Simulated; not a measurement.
# Mn2Ca2Ge2, r2SCAN: a self-consistent calculation at fixed positions

Program: an electronic-structure code (development build), plane waves with its own PAW datasets. The cell is strained, with displaced atoms. It was generated, and needn't be a real material.

## Input

Lengths are in Å, energies in eV and positions fractional. Keys for the starting density, mixing and convergence are left out.

```yaml
crystal:
  lattice:
    - [4.242887, -0.088001, 0.012212]
    - [-0.088001, 4.326606, 0.038982]
    - [0.020989, 0.066998, 7.22918]
  atoms:
    - { symbol: Mn, position: [0.969301, 0.970247, 0.952105] }
    - { symbol: Mn, position: [0.544171, 0.470921, 0.997284] }
    - { symbol: Ca, position: [0.52452, 0.9923, 0.644632] }
    - { symbol: Ca, position: [0.023772, 0.486622, 0.305806] }
    - { symbol: Ge, position: [0.503869, 0.973376, 0.216952] }
    - { symbol: Ge, position: [0.966907, 0.532204, 0.796918] }
kpoints:
  mp_grid: { grid: [4, 4, 3], shift: [0.0, 0.0, 0.0] }
magnetization:
  spin_polarized: false
scf:
  occupations: { method: fermi_dirac }
  lower_state_search: "off"
hamiltonian:
  pseudopotentials: { kind: paw }
  xc: r2scan
basis:
  ecutwfc: 500
```

## Result

- Free energy: -20055.7993 eV per cell, -3342.6332 eV per atom (its zero depends on the PAW datasets)
- Energy extrapolated to zero smearing: -20055.6564 eV per cell
- Valence electrons: 78
- k-points at the start of the run: 26
- Spin: not polarised

Electrons near each atom are the smooth valence density's integral over a sphere (radii in Å: Mn 1.40, Ca 1.40, Ge 1.40). The spheres may overlap, only waves up to 11 Å⁻¹ are summed, and the values aren't ionic charges.

| Atom | Electrons |
|---|---|
| Mn 1 | 14.43 |
| Mn 2 | 14.38 |
| Ca 3 | 8.44 |
| Ca 4 | 8.44 |
| Ge 5 | 12.98 |
| Ge 6 | 13.31 |

Long-wave Fourier components of the smooth valence density, as the integral over the cell of the density times exp(-iG·r), in electrons:

| h k l | d, Å | Re | Im |
|---|---|---|---|
| 0 0 1 | 7.228 | 25.5 | 2.77 |
| 0 1 0 | 4.323 | 0.12 | 4.09 |
| 1 0 0 | 4.240 | -0.01 | 8.48 |
| 0 1 1 | 3.741 | -4.94 | -5.17 |
| 0 1 -1 | 3.680 | -1.51 | 7.04 |
| 1 0 1 | 3.667 | -2.01 | 18.6 |
| 1 0 -1 | 3.647 | 6.61 | -7.03 |
| 0 0 2 | 3.614 | -4.44 | 6.48 |
| 1 -1 0 | 3.091 | -9.90 | -4.29 |
| 1 1 0 | 2.967 | -10.4 | 2.37 |
| 1 -1 -1 | 2.851 | 13.5 | -10.9 |
| 1 -1 1 | 2.834 | 24.9 | -1.58 |
| 0 1 2 | 2.798 | -0.72 | -14.9 |
| 1 1 1 | 2.761 | 16.5 | 5.61 |

This state isn't known to be the ground state. Spin polarisation was switched off, and a magnetic state may lie much lower.
